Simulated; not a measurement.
# Ta2P2, PBE: a self-consistent calculation at fixed positions

Program: an electronic-structure code (development build), plane waves with its own PAW datasets. The cell is strained, with displaced atoms. It was generated, and needn't be a real material.

## Input

Lengths are in Å, energies in eV and positions fractional. Keys for the starting density, mixing and convergence are left out.

```yaml
crystal:
  lattice:
    - [0.002801, 3.356543, 0.0069]
    - [3.359777, 0.002801, 0.012899]
    - [1.659228, 1.667871, -5.719841]
  atoms:
    - { symbol: Ta, position: [0.975591, 0.004085, 0.009934] }
    - { symbol: Ta, position: [0.735066, 0.260842, 0.520005] }
    - { symbol: P, position: [0.538598, 0.49784, 0.994489] }
    - { symbol: P, position: [0.202073, 0.798027, 0.506569] }
kpoints:
  mp_grid: { grid: [6, 6, 3], shift: [0.0, 0.0, 0.5] }
magnetization:
  spin_polarized: false
scf:
  occupations: { method: cold, width: 0.0137 }
  lower_state_search: "off"
hamiltonian:
  pseudopotentials: { kind: paw }
  xc: pbe
basis:
  ecutwfc: 420
```

## Result

- Free energy: -21375.7950 eV per cell, -5343.9487 eV per atom (its zero depends on the PAW datasets)
- Energy extrapolated to zero smearing: -21375.7950 eV per cell
- Valence electrons: 36
- k-points at the start of the run: 56
- Spin: not polarised

Electrons near each atom are the smooth valence density's integral over a sphere (radii in Å: Ta 1.40, P 1.39). The spheres may overlap, only waves up to 11 Å⁻¹ are summed, and the values aren't ionic charges.

| Atom | Electrons |
|---|---|
| Ta 1 | 11.56 |
| Ta 2 | 11.55 |
| P 3 | 5.25 |
| P 4 | 5.23 |

Long-wave Fourier components of the smooth valence density, as its integral over the cell times exp(-iG·r), in electrons:

| h k l | d, Å | Re | Im |
|---|---|---|---|
| 0 0 1 | 5.730 | 0.07 | 0.95 |
| 0 1 0 | 3.231 | 5.24 | -5.41 |
| 1 0 0 | 3.225 | 5.05 | 6.78 |
| 1 0 1 | 3.218 | 4.27 | -3.98 |
| 0 1 1 | 3.217 | 5.68 | 4.33 |
| 0 0 2 | 2.865 | 15.4 | -2.34 |
| 0 1 -1 | 2.532 | 3.43 | 4.29 |
| 1 0 -1 | 2.526 | 4.70 | -2.54 |
| 1 0 2 | 2.516 | 5.16 | 4.44 |
| 0 1 2 | 2.513 | 2.83 | -4.73 |
| 1 1 1 | 2.377 | 0.00 | 0.64 |
| 1 -1 0 | 2.373 | 0.12 | -0.65 |
| 1 1 0 | 2.202 | 9.44 | 0.49 |
| 1 -1 1 | 2.194 | 9.19 | 0.80 |

This state isn't known to be the ground state.
